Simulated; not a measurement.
# Na2GeAu2, a composed functional: a self-consistent calculation at fixed positions

Program: an electronic-structure code (development build), plane waves with its own PAW datasets. The cell is a crystal's, with a point defect. It was generated, and needn't be a real material.

## Input

Lengths are in Å, energies in eV and positions fractional. Keys for the starting density, mixing and convergence are left out.

```yaml
crystal:
  lattice:
    - [-2.232908, 3.643487, 3.801676]
    - [4.46659, 0.004992, -0.004343]
    - [2.241079, 3.632356, -3.78618]
  atoms:
    - { symbol: Na, position: [0.596229, 0.575873, 0.418785] }
    - { symbol: Na, position: [0.21373, 0.718194, 0.741912] }
    - { symbol: Ge, position: [0.643709, 0.326308, 0.975937] }
    - { symbol: Au, position: [0.22069, 0.998329, 0.217588] }
    - { symbol: Au, position: [0.804203, 0.001478, 0.803422] }
kpoints:
  mp_grid: { grid: [4, 5, 4], shift: [0.0, 0.0, 0.5] }
magnetization:
  spin_polarized: false
scf:
  occupations: { method: fermi_dirac }
  lower_state_search: "off"
hamiltonian:
  pseudopotentials: { kind: paw }
  xc: { exchange: rpw86, correlation: lda }
basis:
  ecutwfc: 420
```

## Result

- Free energy: -34021.9388 eV per cell, -6804.3878 eV per atom (its zero depends on the PAW datasets)
- Energy extrapolated to zero smearing: -34021.9016 eV per cell
- Valence electrons: 70
- k-points at the start of the run: 40
- Spin: not polarised

Electrons near each atom are the smooth valence density's integral over a sphere (radii in Å: Na 1.40, Ge 1.40, Au 1.40). The spheres may overlap, only waves up to 11 Å⁻¹ are summed, and the values aren't ionic charges.

| Atom | Electrons |
|---|---|
| Na 1 | 8.28 |
| Na 2 | 8.32 |
| Ge 3 | 12.86 |
| Au 4 | 17.79 |
| Au 5 | 17.88 |

Long-wave Fourier components of the smooth valence density, as its integral over the cell times exp(-iG·r), in electrons:

| h k l | d, Å | Re | Im |
|---|---|---|---|
| 1 0 0 | 5.261 | -3.88 | 5.68 |
| 0 0 1 | 5.239 | 13.2 | 5.23 |
| 1 -1 -1 | 3.852 | 16.6 | 2.03 |
| 0 1 0 | 3.845 | 15.2 | 0.73 |
| 0 1 1 | 3.810 | 4.33 | -12.4 |
| 1 -1 0 | 3.803 | 2.34 | -11.6 |
| 1 0 -1 | 3.792 | 18.6 | 1.37 |
| 1 0 1 | 3.638 | -17.0 | 11.9 |
| 2 -1 -1 | 2.690 | 22.3 | -4.39 |
| 1 1 0 | 2.688 | 23.2 | -1.78 |
| 1 -1 -2 | 2.687 | 8.93 | -12.7 |
| 0 1 -1 | 2.680 | 9.85 | -11.2 |
| 1 1 1 | 2.648 | -17.4 | 14.6 |
| 2 -1 0 | 2.645 | -15.4 | 15.3 |

This state isn't known to be the ground state.
